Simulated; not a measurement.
# As2Sb2O8I2NC5H3, r2SCAN: a self-consistent calculation at fixed positions

Program: an electronic-structure code (development build), plane waves with its own PAW datasets. The cell is a stack of two films. It was generated, and needn't be a real material.

## Input

Lengths are in Å, energies in eV and positions fractional. Keys for the starting density, mixing and convergence are left out.

```yaml
crystal:
  lattice:
    - [8.825447, 0.007261, 0.050489]
    - [-0.63399, -4.910098, 0.016752]
    - [0.051626, -0.037185, 9.058134]
  atoms:
    - { symbol: As, position: [0.619036, 0.459415, 0.173828] }
    - { symbol: As, position: [0.15473, 0.22553, 0.215325] }
    - { symbol: Sb, position: [0.789647, 0.996755, 0.405354] }
    - { symbol: Sb, position: [0.324027, 0.640083, 0.444083] }
    - { symbol: O, position: [0.656262, 0.165643, 0.231966] }
    - { symbol: O, position: [0.10323, 0.523403, 0.149126] }
    - { symbol: O, position: [0.501087, 0.385143, 0.027137] }
    - { symbol: O, position: [0.260161, 0.281078, 0.372641] }
    - { symbol: O, position: [0.774139, 0.624585, 0.14171] }
    - { symbol: O, position: [0.251237, 0.055807, 0.078087] }
    - { symbol: O, position: [0.992739, 0.057268, 0.255884] }
    - { symbol: O, position: [0.518628, 0.626836, 0.310745] }
    - { symbol: I, position: [0.676058, 0.437981, 0.53272] }
    - { symbol: I, position: [0.319177, 0.763087, 0.692685] }
    - { symbol: "N", position: [0.007412, 0.538119, 0.594413] }
    - { symbol: C, position: [0.895591, 0.396265, 0.494566] }
    - { symbol: C, position: [0.154239, 0.492456, 0.568842] }
    - { symbol: C, position: [0.789525, 0.061291, 0.865246] }
    - { symbol: C, position: [0.051407, 0.175985, 0.929118] }
    - { symbol: H, position: [0.680219, 0.92634, 0.803967] }
    - { symbol: H, position: [0.16334, 0.146541, 0.923928] }
    - { symbol: C, position: [0.917328, 0.003255, 0.853096] }
    - { symbol: H, position: [0.952809, 0.869474, 0.761001] }
kpoints:
  mp_grid: { grid: [2, 4, 2], shift: [0.5, 0.5, 0.0] }
magnetization:
  spin_polarized: false
scf:
  occupations: { method: fermi_dirac, width: 0.0358 }
  lower_state_search: "off"
hamiltonian:
  pseudopotentials: { kind: paw }
  xc: r2scan
basis:
  ecutwfc: 500
```

## Result

- Free energy: -43988.5396 eV per cell, -1912.5452 eV per atom (its zero depends on the PAW datasets)
- Energy extrapolated to zero smearing: -43988.5084 eV per cell
- Valence electrons: 170
- k-points at the start of the run: 8
- Spin: not polarised

Electrons near each atom are the smooth valence density's integral over a sphere (radii in Å: As 1.40, Sb 1.40, O 0.95, I 1.40, N 1.02, C 1.06, H 0.66). The spheres may overlap, only waves up to 11 Å⁻¹ are summed, and the values aren't ionic charges.

| Atom | Electrons |
|---|---|
| As 1 | 17.44 |
| As 2 | 16.76 |
| Sb 3 | 12.92 |
| Sb 4 | 13.82 |
| O 5 | 5.86 |
| O 6 | 5.59 |
| O 7 | 5.60 |
| O 8 | 5.90 |
| O 9 | 5.91 |
| O 10 | 5.55 |
| O 11 | 5.88 |
| O 12 | 5.75 |
| I 13 | 15.33 |
| I 14 | 15.35 |
| N 15 | 5.22 |
| C 16 | 4.01 |
| C 17 | 4.31 |
| C 18 | 4.27 |
| C 19 | 3.75 |
| H 20 | 0.69 |
| H 21 | 0.97 |
| C 22 | 4.80 |
| H 23 | 0.75 |

Long-wave Fourier components of the smooth valence density, as the integral over the cell of the density times exp(-iG·r), in electrons:

| h k l | d, Å | Re | Im |
|---|---|---|---|
| 0 0 1 | 9.057 | -25.0 | -41.5 |
| 1 0 0 | 8.751 | -4.32 | -1.18 |
| 1 0 1 | 6.333 | 13.1 | -0.16 |
| 1 0 -1 | 6.255 | -2.68 | -4.85 |
| 0 1 0 | 4.909 | -23.1 | -11.3 |
| 1 -1 0 | 4.539 | 14.4 | 12.1 |
| 0 0 2 | 4.529 | -5.39 | -15.8 |
| 2 0 0 | 4.376 | -31.6 | -16.2 |
| 0 1 1 | 4.331 | -10.5 | -6.52 |
| 0 1 -1 | 4.301 | 40.0 | -22.7 |
| 1 1 0 | 4.064 | 32.2 | -13.3 |
| 1 -1 -1 | 4.060 | 20.2 | 14.5 |
| 1 -1 1 | 4.056 | 19.8 | -50.5 |
| 1 0 2 | 4.043 | -10.5 | 13.1 |

This state isn't known to be the ground state.
